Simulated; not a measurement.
# Hg2Se6La2Cs2, r2SCAN: a self-consistent calculation at fixed positions

Program: an electronic-structure code (development build), plane waves with its own PAW datasets. The cell is a crystal's, with a point defect. It was generated, and needn't be a real material.

## Input

Lengths are in Å, energies in eV and positions fractional. Keys for the starting density, mixing and convergence are left out.

```yaml
crystal:
  lattice:
    - [4.371226, 0.017323, -0.013629]
    - [2.154653, -7.813865, 0.053371]
    - [0.035326, 0.087288, -11.318801]
  atoms:
    - { symbol: Hg, position: [0.444227, 0.081713, 0.748625] }
    - { symbol: Hg, position: [0.546797, 0.930642, 0.245943] }
    - { symbol: Se, position: [0.97092, 0.99522, 0.99063] }
    - { symbol: La, position: [0.99495, 0.000634, 0.483877] }
    - { symbol: Cs, position: [0.712633, 0.522327, 0.76097] }
    - { symbol: Cs, position: [0.247035, 0.492677, 0.267694] }
    - { symbol: Se, position: [0.309749, 0.252775, 0.944084] }
    - { symbol: Se, position: [0.65533, 0.754009, 0.429261] }
    - { symbol: La, position: [0.635373, 0.750228, 0.056326] }
    - { symbol: Se, position: [0.41357, 0.251781, 0.559222] }
    - { symbol: Se, position: [0.069985, 0.871853, 0.741112] }
    - { symbol: Se, position: [0.988499, 0.126404, 0.249249] }
kpoints:
  mp_grid: { grid: [4, 3, 2], shift: [0.0, 0.5, 0.0] }
magnetization:
  spin_polarized: false
scf:
  occupations: { method: gaussian, width: 0.193 }
hamiltonian:
  pseudopotentials: { kind: paw }
  xc: r2scan
total_charge: 2
basis:
  ecutwfc: 500
```

## Result

- Free energy: -84450.0686 eV per cell, -7037.5057 eV per atom (its zero depends on the PAW datasets)
- Energy extrapolated to zero smearing: -84449.9737 eV per cell
- Valence electrons: 174
- k-points at the start of the run: 14
- Spin: not polarised

Electrons near each atom are the smooth valence density's integral over a sphere (radii in Å: Hg 1.40, Se 1.40, La 1.40, Cs 1.40). The spheres may overlap, only waves up to 11 Å⁻¹ are summed, and the values aren't ionic charges.

| Atom | Electrons |
|---|---|
| Hg 1 | 18.61 |
| Hg 2 | 18.83 |
| Se 3 | 14.77 |
| La 4 | 8.15 |
| Cs 5 | 6.67 |
| Cs 6 | 6.66 |
| Se 7 | 14.79 |
| Se 8 | 15.08 |
| La 9 | 8.23 |
| Se 10 | 15.03 |
| Se 11 | 14.90 |
| Se 12 | 15.00 |

Long-wave Fourier components of the smooth valence density, as its integral over the cell times exp(-iG·r), in electrons:

| h k l | d, Å | Re | Im |
|---|---|---|---|
| 0 0 1 | 11.318 | 0.00 | 0.90 |
| 0 1 0 | 7.822 | 63.1 | -6.23 |
| 0 1 -1 | 6.481 | -7.72 | -4.14 |
| 0 1 1 | 6.389 | 19.5 | -6.49 |
| 0 0 2 | 5.659 | -17.2 | 8.14 |
| 0 1 -2 | 4.619 | -11.2 | -4.74 |
| 0 1 2 | 4.552 | -22.4 | -6.91 |
| 1 0 0 | 4.218 | -14.1 | -6.45 |
| 1 1 0 | 4.201 | -23.9 | 4.57 |
| 1 0 1 | 3.966 | 33.4 | -10.2 |
| 1 1 1 | 3.941 | -12.0 | 1.32 |
| 1 0 -1 | 3.940 | -4.77 | -3.92 |
| 1 1 -1 | 3.936 | 24.6 | -4.55 |
| 0 2 0 | 3.911 | -0.02 | 0.27 |

This state isn't known to be the ground state.
